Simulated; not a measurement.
# K2Sn2Sb2, PBE: a self-consistent calculation at fixed positions

Program: an electronic-structure code (development build), plane waves with its own PAW datasets. The cell is strained, with displaced atoms. It was generated, and needn't be a real material.

## Input

Lengths are in Å, energies in eV and positions fractional. Keys for the starting density, mixing and convergence are left out.

```yaml
crystal:
  lattice:
    - [2.189967, 3.868005, 0.08847]
    - [-2.18775, 3.866725, -0.018969]
    - [0.324564, 0.121218, 13.302033]
  atoms:
    - { symbol: K, position: [0.338675, 0.325906, 0.716556] }
    - { symbol: K, position: [0.687543, 0.669323, 0.198022] }
    - { symbol: Sn, position: [0.978487, 0.995866, 0.01084] }
    - { symbol: Sn, position: [0.001937, 0.950762, 0.510059] }
    - { symbol: Sb, position: [0.261795, 0.360345, 0.382847] }
    - { symbol: Sb, position: [0.650398, 0.670801, 0.894762] }
kpoints:
  mp_grid: { grid: [5, 5, 2], shift: [0.0, 0.0, 0.5] }
magnetization:
  spin_polarized: false
scf:
  occupations: { method: gaussian, width: 0.1544 }
  lower_state_search: "off"
hamiltonian:
  pseudopotentials: { kind: paw }
  xc: pbe
basis:
  ecutwfc: 420
```

## Result

- Free energy: -28094.4768 eV per cell, -4682.4128 eV per atom (its zero depends on the PAW datasets)
- Energy extrapolated to zero smearing: -28094.4706 eV per cell
- Valence electrons: 76
- k-points at the start of the run: 25
- Spin: not polarised

Electrons near each atom are the smooth valence density's integral over a sphere (radii in Å: K 1.40, Sn 1.40, Sb 1.40). The spheres may overlap, only waves up to 11 Å⁻¹ are summed, and the values aren't ionic charges.

| Atom | Electrons |
|---|---|
| K 1 | 7.84 |
| K 2 | 7.85 |
| Sn 3 | 12.18 |
| Sn 4 | 12.14 |
| Sb 5 | 13.08 |
| Sb 6 | 13.11 |

Long-wave Fourier components of the smooth valence density, as its integral over the cell times exp(-iG·r), in electrons:

| h k l | d, Å | Re | Im |
|---|---|---|---|
| 0 0 1 | 13.288 | 1.65 | -0.65 |
| 0 0 2 | 6.644 | 15.8 | 15.1 |
| 0 0 3 | 4.429 | 0.60 | -0.52 |
| 1 1 0 | 3.867 | -0.09 | 2.70 |
| 0 1 0 | 3.807 | 1.53 | 4.24 |
| 1 0 0 | 3.807 | 6.92 | -0.21 |
| 1 1 1 | 3.731 | 2.96 | -13.9 |
| 1 0 1 | 3.711 | -6.34 | 14.4 |
| 1 1 -1 | 3.695 | 0.57 | -19.3 |
| 0 1 -1 | 3.693 | 2.23 | 11.9 |
| 0 1 1 | 3.628 | -0.03 | 14.5 |
| 1 0 -1 | 3.611 | -2.38 | 22.3 |
| 1 0 2 | 3.379 | 23.9 | -3.89 |
| 1 1 2 | 3.369 | 22.5 | -8.56 |

This state isn't known to be the ground state.
